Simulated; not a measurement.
# F2Cu2Sr2Se2, HSE06: a self-consistent calculation at fixed positions

Program: an electronic-structure code (development build), plane waves with its own PAW datasets. The cell is a known structure type with other elements put in, at an estimated volume. It was generated, and needn't be a real material.

## Input

Lengths are in Å, energies in eV and positions fractional. Keys for the starting density, mixing and convergence are left out.

```yaml
crystal:
  lattice:
    - [4.136514, 0.0, 0.0]
    - [0.0, 4.136514, 0.0]
    - [0.0, 0.0, 8.983495]
  atoms:
    - { symbol: F, position: [0.75, 0.25, 0.0] }
    - { symbol: F, position: [0.25, 0.75, 0.0] }
    - { symbol: Cu, position: [0.75, 0.25, 0.5] }
    - { symbol: Cu, position: [0.25, 0.75, 0.5] }
    - { symbol: Sr, position: [0.25, 0.25, 0.16395] }
    - { symbol: Sr, position: [0.75, 0.75, 0.83605] }
    - { symbol: Se, position: [0.25, 0.25, 0.67113] }
    - { symbol: Se, position: [0.75, 0.75, 0.32887] }
kpoints:
  mp_grid: { grid: [3, 3, 1], shift: [0, 0, 0] }
magnetization:
  spin_polarized: false
scf:
  occupations: { method: fermi_dirac }
hamiltonian:
  pseudopotentials: { kind: paw }
  xc: hse06
basis:
  ecutwfc: 420
```

## Result

The hybrid ran on the mesh above. Its free energy and density were then corrected to a 4×4×2 mesh, by adding the change that a PBE run showed between the two meshes.

- Free energy: -32911.1364 eV per cell, -4113.8920 eV per atom (its zero depends on the PAW datasets)
- Valence electrons: 104
- k-points at the start of the run: 3
- Spin: not polarised

Electrons near each atom are the smooth valence density's integral over a sphere (radii in Å: F 0.96, Cu 1.40, Sr 1.40, Se 1.40). The spheres may overlap, only waves up to 11 Å⁻¹ are summed, and the values aren't ionic charges.

| Atom | Electrons |
|---|---|
| F 1 | 6.75 |
| F 2 | 6.75 |
| Cu 3 | 18.49 |
| Cu 4 | 18.49 |
| Sr 5 | 7.98 |
| Sr 6 | 7.98 |
| Se 7 | 15.23 |
| Se 8 | 15.23 |

Long-wave Fourier components of the smooth valence density, as its integral over the cell times exp(-iG·r), in electrons:

| h k l | d, Å | Re | Im |
|---|---|---|---|
| 0 0 1 | 8.983 | -28.4 | 0.00 |
| 0 0 2 | 4.492 | 25.3 | 0.00 |
| 0 1 1 | 3.757 | 11.9 | 0.00 |
| 0 1 -1 | 3.757 | -11.9 | 0.00 |
| 1 0 1 | 3.757 | 11.9 | 0.00 |
| 1 0 -1 | 3.757 | -11.9 | 0.00 |
| 0 1 2 | 3.043 | -26.7 | 0.00 |
| 0 1 -2 | 3.043 | 26.7 | 0.00 |
| 1 0 2 | 3.043 | -26.7 | 0.00 |
| 1 0 -2 | 3.043 | 26.7 | 0.00 |
| 0 0 3 | 2.994 | -5.64 | 0.00 |
| 1 1 0 | 2.925 | 9.51 | 0.00 |
| 1 -1 0 | 2.925 | -9.51 | 0.00 |
| 1 1 1 | 2.781 | -12.1 | 0.00 |

This state isn't known to be the ground state.
